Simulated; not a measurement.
# Rh2LuSi2, PBE0: a self-consistent calculation at fixed positions

Program: an electronic-structure code (development build), plane waves with its own PAW datasets. The cell is strained, with displaced atoms. It was generated, and needn't be a real material.

## Input

Lengths are in Å, energies in eV and positions fractional. Keys for the starting density, mixing and convergence are left out.

```yaml
crystal:
  lattice:
    - [-0.067222, 4.14057, -0.04165]
    - [3.962832, -0.067222, 0.020671]
    - [1.922301, 2.088059, -5.016973]
  atoms:
    - { symbol: Rh, position: [0.748037, 0.25524, 0.469091] }
    - { symbol: Rh, position: [0.217819, 0.775745, 0.505565] }
    - { symbol: Lu, position: [0.015559, 0.971744, 0.014989] }
    - { symbol: Si, position: [0.365154, 0.348488, 0.263958] }
    - { symbol: Si, position: [0.562041, 0.635878, 0.717768] }
kpoints:
  mp_grid: { grid: [3, 3, 2], shift: [0, 0, 0] }
magnetization:
  spin_polarized: false
scf:
  occupations: { method: fermi_dirac }
hamiltonian:
  pseudopotentials: { kind: paw }
  xc: pbe0
basis:
  ecutwfc: 420
```

## Result

The hybrid ran on the mesh above. Its free energy and density were then corrected to a 5×5×4 mesh, by adding the change that a PBE run showed between the two meshes.

- Free energy: -28816.4632 eV per cell, -5763.2926 eV per atom (its zero depends on the PAW datasets)
- Valence electrons: 67
- k-points at the start of the run: 10
- Spin: not polarised

Electrons near each atom are the smooth valence density's integral over a sphere (radii in Å: Rh 1.40, Lu 1.40, Si 1.40). The spheres may overlap, only waves up to 11 Å⁻¹ are summed, and the values aren't ionic charges.

| Atom | Electrons |
|---|---|
| Rh 1 | 16.77 |
| Rh 2 | 16.82 |
| Lu 3 | 22.76 |
| Si 4 | 4.11 |
| Si 5 | 4.00 |

Long-wave Fourier components of the smooth valence density, as its integral over the cell times exp(-iG·r), in electrons:

| h k l | d, Å | Re | Im |
|---|---|---|---|
| 0 0 1 | 5.005 | -7.82 | -4.31 |
| 1 0 1 | 3.852 | 18.0 | -4.12 |
| 1 0 0 | 3.797 | 18.7 | -2.34 |
| 0 1 0 | 3.696 | 18.2 | 3.11 |
| 0 1 1 | 3.671 | 12.1 | 1.42 |
| 1 -1 0 | 2.910 | -2.29 | -8.47 |
| 1 1 1 | 2.815 | -2.14 | -1.43 |
| 1 0 2 | 2.623 | 13.8 | -4.72 |
| 1 0 -1 | 2.573 | 12.5 | 0.00 |
| 0 1 -1 | 2.564 | 16.8 | 4.00 |
| 0 1 2 | 2.540 | 21.6 | 0.33 |
| 1 -1 1 | 2.539 | 31.3 | -0.56 |
| 0 0 2 | 2.503 | 31.0 | -0.19 |
| 1 -1 -1 | 2.493 | 32.1 | -0.55 |

This state isn't known to be the ground state.
